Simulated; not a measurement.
# I2Sb, r2SCAN: a self-consistent calculation at fixed positions

Program: an electronic-structure code (development build), plane waves with its own PAW datasets. The cell is a known structure type with other elements put in, then strained and with its atoms displaced. It was generated, and needn't be a real material.

## Input

Lengths are in Å, energies in eV and positions fractional. Keys for the starting density, mixing and convergence are left out.

```yaml
crystal:
  lattice:
    - [-0.018713, 4.405521, 0.030033]
    - [4.396449, -0.018713, -0.008219]
    - [2.203731, 2.139093, -7.868949]
  atoms:
    - { symbol: I, position: [0.38521, 0.369603, 0.275694] }
    - { symbol: I, position: [0.610141, 0.611775, 0.718775] }
    - { symbol: Sb, position: [0.933448, 0.939973, 0.028031] }
kpoints:
  mp_grid: { grid: [4, 4, 3], shift: [0.0, 0.5, 0.5] }
magnetization:
  spin_polarized: false
scf:
  occupations: { method: fermi_dirac, width: 0.0481 }
  lower_state_search: "off"
hamiltonian:
  pseudopotentials: { kind: paw }
  xc: r2scan
basis:
  ecutwfc: 500
```

## Result

- Free energy: -21553.5838 eV per cell, -7184.5279 eV per atom (its zero depends on the PAW datasets)
- Energy extrapolated to zero smearing: -21553.5635 eV per cell
- Valence electrons: 49
- k-points at the start of the run: 24
- Spin: not polarised

Electrons near each atom are the smooth valence density's integral over a sphere (radii in Å: I 1.40, Sb 1.40). The spheres may overlap, only waves up to 11 Å⁻¹ are summed, and the values aren't ionic charges.

| Atom | Electrons |
|---|---|
| I 1 | 14.93 |
| I 2 | 14.94 |
| Sb 3 | 12.60 |

Long-wave Fourier components of the smooth valence density, as its integral over the cell times exp(-iG·r), in electrons:

| h k l | d, Å | Re | Im |
|---|---|---|---|
| 0 0 1 | 7.879 | 7.70 | -2.36 |
| 1 0 0 | 4.258 | -9.52 | 4.22 |
| 0 1 1 | 4.239 | -3.32 | 1.09 |
| 0 1 0 | 4.231 | -8.35 | 2.97 |
| 1 0 1 | 4.228 | -2.30 | 2.16 |
| 0 0 2 | 3.940 | -13.2 | -4.48 |
| 1 0 -1 | 3.398 | 25.1 | 5.31 |
| 0 1 2 | 3.377 | 29.7 | 2.09 |
| 0 1 -1 | 3.365 | 25.9 | 5.73 |
| 1 0 2 | 3.353 | 30.0 | 1.60 |
| 1 -1 0 | 3.125 | 29.7 | -0.55 |
| 1 1 1 | 3.099 | 27.1 | 6.99 |
| 1 -1 -1 | 2.917 | 5.95 | 2.01 |
| 1 -1 1 | 2.893 | 3.93 | -1.03 |

This state isn't known to be the ground state.
